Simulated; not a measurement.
# CaMnN2, LDA: a self-consistent calculation at fixed positions

Program: an electronic-structure code (development build), plane waves with its own PAW datasets. The cell is a known structure type with other elements put in, at an estimated volume. It was generated, and needn't be a real material.

## Input

Lengths are in Å, energies in eV and positions fractional. Keys for the starting density, mixing and convergence are left out.

```yaml
crystal:
  lattice:
    - [1.4805422, -3.68017042, 0.0]
    - [0.0, 2.1378971, -3.34141624]
    - [3.83362617, 3.68017042, 0.0]
  atoms:
    - { symbol: Ca, position: [0.0, 0.0, 0.0] }
    - { symbol: Mn, position: [0.5, 0.5, 0.5], spin: 4.5, spin_axis: [1.0, 0.0, 0.0] }
    - { symbol: "N", position: [0.37, 0.63, 0.11] }
    - { symbol: "N", position: [0.63, 0.37, 0.89] }
kpoints:
  mp_grid: { grid: [5, 5, 4], shift: [0.0, 0.0, 0.5] }
magnetization:
  noncollinear: true
  spin_orbit: false
  spin_spiral: { q: [0.5, 0.0, 0.0] }
scf:
  occupations: { method: fermi_dirac }
hamiltonian:
  pseudopotentials: { kind: paw }
  xc: lda
basis:
  ecutwfc: 420
```

## Result

- Free energy: -6359.4366 eV per cell, -1589.8592 eV per atom (its zero depends on the PAW datasets)
- Energy extrapolated to zero smearing: -6359.4017 eV per cell
- Valence electrons: 35
- k-points at the start of the run: 50
- Spin: spinor wavefunctions

Electrons near each atom are the smooth valence density's integral over a sphere (radii in Å: Ca 1.40, Mn 1.40, N 1.02). The spheres may overlap, only waves up to 11 Å⁻¹ are summed, and the values aren't ionic charges. The spin moments are the program's own, under a smooth weight round each atom that overlaps its neighbours', so an atom can show some of a neighbour's spin and they needn't add up to the total. Each is in the spiral's frame at its atom.

| Atom | Electrons | Spin moment (x, y, z), μB |
|---|---|---|
| Ca 1 | 8.78 | 0.00, 0.00, 0.00 |
| Mn 2 | 14.66 | 2.82, 0.00, 0.00 |
| N 3 | 4.64 | -0.24, -0.10, 0.00 |
| N 4 | 4.64 | -0.24, 0.10, 0.00 |

Long-wave Fourier components of the smooth valence density, as its integral over the cell times exp(-iG·r), in electrons:

| h k l | d, Å | Re | Im |
|---|---|---|---|
| 0 0 1 | 4.795 | 1.81 | 0.00 |
| 1 -1 -1 | 3.341 | -9.86 | 0.00 |
| 0 1 0 | 3.341 | -9.86 | 0.00 |
| 1 0 0 | 3.341 | -9.88 | 0.00 |
| 0 1 1 | 3.100 | 15.8 | 0.00 |
| 1 0 -1 | 3.100 | 15.9 | 0.00 |
| 1 -1 0 | 3.100 | 15.8 | 0.00 |
| 1 0 1 | 2.484 | 8.34 | 0.00 |
| 0 1 -1 | 2.484 | 8.33 | 0.00 |
| 1 -1 -2 | 2.484 | 8.33 | 0.00 |
| 0 0 2 | 2.398 | 14.1 | 0.00 |
| 0 1 2 | 2.206 | -1.24 | 0.00 |
| 1 0 -2 | 2.206 | -1.25 | 0.00 |
| 1 -1 1 | 2.206 | -1.24 | 0.00 |

This state isn't known to be the ground state.
